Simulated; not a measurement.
# RbDyCs2F6, PBE: a self-consistent calculation at fixed positions

Program: an electronic-structure code (development build), plane waves with its own PAW datasets. The cell is strained, with displaced atoms. It was generated, and needn't be a real material.

## Input

Lengths are in Å, energies in eV and positions fractional. Keys for the starting density, mixing and convergence are left out.

```yaml
crystal:
  lattice:
    - [0.002795, 4.952848, 4.986068]
    - [4.958012, 0.000231, 4.988632]
    - [4.949874, 4.947274, 0.008369]
  atoms:
    - { symbol: Rb, position: [0.505278, 0.496925, 0.497262] }
    - { symbol: Dy, position: [0.000954, 0.002689, 0.99648] }
    - { symbol: Cs, position: [0.260543, 0.25793, 0.246746] }
    - { symbol: Cs, position: [0.73222, 0.762945, 0.743647] }
    - { symbol: F, position: [0.774679, 0.223598, 0.206081] }
    - { symbol: F, position: [0.242717, 0.771676, 0.201112] }
    - { symbol: F, position: [0.224505, 0.774003, 0.782431] }
    - { symbol: F, position: [0.777901, 0.208153, 0.798002] }
    - { symbol: F, position: [0.220527, 0.237644, 0.760786] }
    - { symbol: F, position: [0.776944, 0.776132, 0.224307] }
kpoints:
  mp_grid: { grid: [3, 3, 3], shift: [0.0, 0.5, 0.0] }
magnetization:
  spin_polarized: true
scf:
  occupations: { method: fermi_dirac }
hamiltonian:
  pseudopotentials: { kind: paw }
  xc: pbe
basis:
  ecutwfc: 420
```

## Result

- Free energy: -30080.1359 eV per cell, -3008.0136 eV per atom (its zero depends on the PAW datasets)
- Energy extrapolated to zero smearing: -30080.0515 eV per cell
- Valence electrons: 89
- k-points at the start of the run: 14
- Spin: collinear
- Total spin moment of the cell: about 5.0 μB

Electrons near each atom are the smooth valence density's integral over a sphere (radii in Å: Rb 1.40, Dy 1.40, Cs 1.40, F 0.96). The spheres may overlap, only waves up to 11 Å⁻¹ are summed, and the values aren't ionic charges. The spin moments are the program's own, from other spheres that don't overlap.

| Atom | Electrons | Spin moment, μB |
|---|---|---|
| Rb 1 | 7.48 | 0.00 |
| Dy 2 | 17.98 | 4.81 |
| Cs 3 | 6.67 | 0.00 |
| Cs 4 | 6.67 | 0.00 |
| F 5 | 6.71 | 0.01 |
| F 6 | 6.69 | 0.01 |
| F 7 | 6.70 | 0.01 |
| F 8 | 6.72 | 0.01 |
| F 9 | 6.69 | 0.01 |
| F 10 | 6.69 | 0.01 |

Long-wave Fourier components of the smooth valence density, as its integral over the cell times exp(-iG·r), in electrons:

| h k l | d, Å | Re | Im |
|---|---|---|---|
| 1 1 1 | 5.734 | 19.5 | 0.13 |
| 0 1 0 | 5.733 | 16.5 | -0.28 |
| 1 0 0 | 5.729 | 14.7 | 0.00 |
| 0 0 1 | 5.721 | 18.5 | 0.44 |
| 1 1 0 | 4.983 | 24.9 | 0.60 |
| 0 1 1 | 4.952 | 25.3 | 1.12 |
| 1 0 1 | 4.950 | 25.5 | 1.53 |
| 1 2 1 | 3.517 | 16.2 | -0.20 |
| 2 1 1 | 3.514 | 16.0 | 0.91 |
| 0 1 -1 | 3.510 | 16.5 | -1.20 |
| 1 0 -1 | 3.509 | 15.9 | -0.69 |
| 1 -1 0 | 3.503 | 15.9 | 2.70 |
| 1 1 2 | 3.499 | 17.6 | 0.31 |
| 2 2 1 | 3.004 | 6.34 | 0.07 |

This state isn't known to be the ground state. An open f shell has many self-consistent states, and a run often ends in a higher one.
